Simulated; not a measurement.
# Al4Ti2, ωPBEh: a self-consistent calculation at fixed positions

Program: an electronic-structure code (development build), plane waves with its own PAW datasets. The cell is strained, with displaced atoms. It was generated, and needn't be a real material.

## Input

Lengths are in Å, energies in eV and positions fractional. Keys for the starting density, mixing and convergence are left out.

```yaml
crystal:
  lattice:
    - [-0.127364, 4.040538, -0.035741]
    - [6.162203, -2.214808, 0.219068]
    - [-0.134133, 0.036394, -4.07024]
  atoms:
    - { symbol: Al, position: [0.013181, 0.9827, 0.007293] }
    - { symbol: Al, position: [0.161658, 0.339649, 0.529899] }
    - { symbol: Al, position: [0.884707, 0.664447, 0.484529] }
    - { symbol: Ti, position: [0.354672, 0.71363, 0.008719] }
    - { symbol: Ti, position: [0.666204, 0.290428, 0.027874] }
    - { symbol: Al, position: [0.518307, 0.003298, 0.494427] }
kpoints:
  mp_grid: { grid: [3, 2, 3], shift: [0, 0, 0] }
magnetization:
  spin_polarized: false
scf:
  occupations: { method: fermi_dirac, width: 0.0532 }
hamiltonian:
  pseudopotentials: { kind: paw }
  xc: wpbeh
basis:
  ecutwfc: 420
```

## Result

The hybrid ran on the mesh above. Its free energy and density were then corrected to a 5×3×5 mesh, by adding the change that a PBE run showed between the two meshes.

- Free energy: -7155.3649 eV per cell, -1192.5608 eV per atom (its zero depends on the PAW datasets)
- Valence electrons: 36
- k-points at the start of the run: 10
- Spin: not polarised

Electrons near each atom are the smooth valence density's integral over a sphere (radii in Å: Al 1.40, Ti 1.40). The spheres may overlap, only waves up to 11 Å⁻¹ are summed, and the values aren't ionic charges.

| Atom | Electrons |
|---|---|
| Al 1 | 2.35 |
| Al 2 | 2.14 |
| Al 3 | 2.20 |
| Ti 4 | 10.92 |
| Ti 5 | 10.82 |
| Al 6 | 2.37 |

Long-wave Fourier components of the smooth valence density, as its integral over the cell times exp(-iG·r), in electrons:

| h k l | d, Å | Re | Im |
|---|---|---|---|
| 0 1 0 | 6.080 | -3.02 | 0.28 |
| 0 0 1 | 4.063 | 15.3 | -2.07 |
| 1 -1 0 | 3.902 | -11.1 | 0.42 |
| 1 0 0 | 3.759 | -8.11 | 0.43 |
| 0 1 -1 | 3.485 | -2.20 | -0.06 |
| 0 1 1 | 3.281 | -3.58 | 0.58 |
| 0 2 0 | 3.040 | -12.3 | 0.47 |
| 1 -2 0 | 2.953 | 11.5 | -0.48 |
| 1 -1 1 | 2.865 | -9.37 | 1.63 |
| 1 1 0 | 2.774 | 11.8 | -0.81 |
| 1 0 -1 | 2.768 | -7.93 | -0.45 |
| 1 -1 -1 | 2.767 | -7.85 | -0.62 |
| 1 0 1 | 2.751 | -6.34 | 1.20 |
| 0 2 -1 | 2.514 | -11.0 | -0.94 |

This state isn't known to be the ground state.
